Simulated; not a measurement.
# BaAg, PBE: a self-consistent calculation at fixed positions

Program: an electronic-structure code (development build), plane waves with its own PAW datasets. The system is an isolated atom, molecule or cluster in a periodic box.

## Input

Lengths are in Å, energies in eV and positions fractional. Keys for the starting density, mixing and convergence are left out.

```yaml
crystal:
  lattice:
    - [12.261275, 0.0, 0.0]
    - [0.0, 9.061087, 0.0]
    - [0.0, 0.0, 10.143706]
  atoms:
    - { symbol: Ba, position: [0.330749, 0.332766, 0.76852] }
    - { symbol: Ag, position: [0.081711, 0.379652, 0.708858] }
kpoints:
  mp_grid: { grid: [1, 1, 1], shift: [0.0, 0.0, 0.0] }
magnetization:
  spin_polarized: false
scf:
  occupations: { method: fermi_dirac }
  lower_state_search: "off"
hamiltonian:
  pseudopotentials: { kind: paw }
  xc: pbe
basis:
  ecutwfc: 420
```

## Result

- Free energy: -13537.4245 eV per cell, -6768.7123 eV per atom (its zero depends on the PAW datasets)
- Energy extrapolated to zero smearing: -13537.3545 eV per cell
- Valence electrons: 29
- k-points at the start of the run: 1
- Spin: not polarised

Electrons near each atom are the smooth valence density's integral over a sphere (radii in Å: Ba 1.40, Ag 1.40). The spheres may overlap, only waves up to 11 Å⁻¹ are summed, and the values aren't ionic charges.

| Atom | Electrons |
|---|---|
| Ba 1 | 7.27 |
| Ag 2 | 17.93 |

Long-wave Fourier components of the smooth valence density, as its integral over the cell times exp(-iG·r), in electrons:

| h k l | d, Å | Re | Im |
|---|---|---|---|
| 1 0 0 | 12.261 | 12.0 | -17.0 |
| 0 0 1 | 10.144 | -3.72 | 26.4 |
| 0 1 0 | 9.061 | -17.4 | -19.7 |
| 1 0 1 | 7.816 | 11.0 | 12.8 |
| 1 0 -1 | 7.816 | -19.9 | -9.83 |
| 1 1 0 | 7.287 | -21.3 | 2.33 |
| 1 -1 0 | 7.287 | 2.46 | 17.1 |
| 0 1 1 | 6.758 | 20.9 | -13.7 |
| 0 1 -1 | 6.758 | -15.2 | 18.3 |
| 2 0 0 | 6.131 | 5.09 | -8.82 |
| 1 1 1 | 5.918 | 1.83 | -17.9 |
| 1 1 -1 | 5.918 | 5.79 | 21.4 |
| 1 -1 1 | 5.918 | -13.9 | -2.09 |
| 1 -1 -1 | 5.918 | 18.0 | -6.23 |

This state isn't known to be the ground state.
